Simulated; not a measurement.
# Dy2Cl4, PBE +U: a self-consistent calculation at fixed positions

Program: an electronic-structure code (development build), plane waves with its own PAW datasets. The cell is a known structure type with other elements put in, at an estimated volume. It was generated, and needn't be a real material.

## Input

Lengths are in Å, energies in eV and positions fractional. Keys for the starting density, mixing and convergence are left out.

```yaml
crystal:
  lattice:
    - [3.36540576, 3.36540576, 0.0]
    - [-3.36540576, 3.36540576, 0.0]
    - [0.0, 0.0, 6.73081153]
  atoms:
    - { symbol: Dy, position: [0.0, 0.0, 0.0], spin: 4.0 }
    - { symbol: Dy, position: [0.5, 0.5, 0.5], spin: -4.0 }
    - { symbol: Cl, position: [0.5, 0.0, 0.25] }
    - { symbol: Cl, position: [0.0, 0.5, 0.75] }
    - { symbol: Cl, position: [0.5, 0.0, 0.75] }
    - { symbol: Cl, position: [0.0, 0.5, 0.25] }
kpoints:
  mp_grid: { grid: [4, 4, 3], shift: [0.0, 0.0, 0.0] }
magnetization:
  spin_polarized: true
scf:
  occupations: { method: fermi_dirac, width: 0.0999 }
hamiltonian:
  pseudopotentials: { kind: paw }
  xc: pbe
  hubbard:
    projectors: all-electron-ortho-atomic
    sites: [{ species: Dy, l: f, u_eff: 5.37 }]
basis:
  ecutwfc: 420
```

## Result

- Free energy: -25541.2141 eV per cell, -4256.8690 eV per atom (its zero depends on the PAW datasets)
- Energy extrapolated to zero smearing: -25541.2140 eV per cell
- Valence electrons: 68
- k-points at the start of the run: 26 (the crystal's symmetry wasn't imposed)
- Spin: collinear
- Total spin moment of the cell: about 0.0 μB

Electrons near each atom are the smooth valence density's integral over a sphere (radii in Å: Dy 1.40, Cl 1.28). The spheres may overlap, only waves up to 11 Å⁻¹ are summed, and the values aren't ionic charges. The spin moments are the program's own, from other spheres that don't overlap.

| Atom | Electrons | Spin moment, μB |
|---|---|---|
| Dy 1 | 17.89 | 3.99 |
| Dy 2 | 17.89 | -3.99 |
| Cl 3 | 6.29 | 0.00 |
| Cl 4 | 6.29 | 0.00 |
| Cl 5 | 6.29 | 0.00 |
| Cl 6 | 6.29 | 0.00 |

Long-wave Fourier components of the smooth valence density, as the integral over the cell of the density times exp(-iG·r), in electrons:

| h k l | d, Å | Re | Im |
|---|---|---|---|
| 1 0 1 | 3.886 | 29.7 | 0.00 |
| 1 0 -1 | 3.886 | 29.7 | 0.00 |
| 0 1 1 | 3.886 | 29.7 | 0.00 |
| 0 1 -1 | 3.886 | 29.7 | 0.00 |
| 0 0 2 | 3.365 | 11.1 | 0.00 |
| 1 -1 0 | 3.365 | 11.1 | 0.00 |
| 1 1 0 | 3.365 | 11.1 | 0.00 |
| 1 -1 2 | 2.380 | 30.6 | 0.00 |
| 1 -1 -2 | 2.380 | 30.6 | 0.00 |
| 1 1 2 | 2.380 | 30.6 | 0.00 |
| 1 1 -2 | 2.380 | 30.6 | 0.00 |
| 2 0 0 | 2.380 | 30.6 | 0.00 |
| 0 2 0 | 2.380 | 30.6 | 0.00 |
| 0 1 3 | 2.029 | 18.0 | 0.00 |

This state isn't known to be the ground state. An open f shell has many self-consistent states, and a run often ends in a higher one.
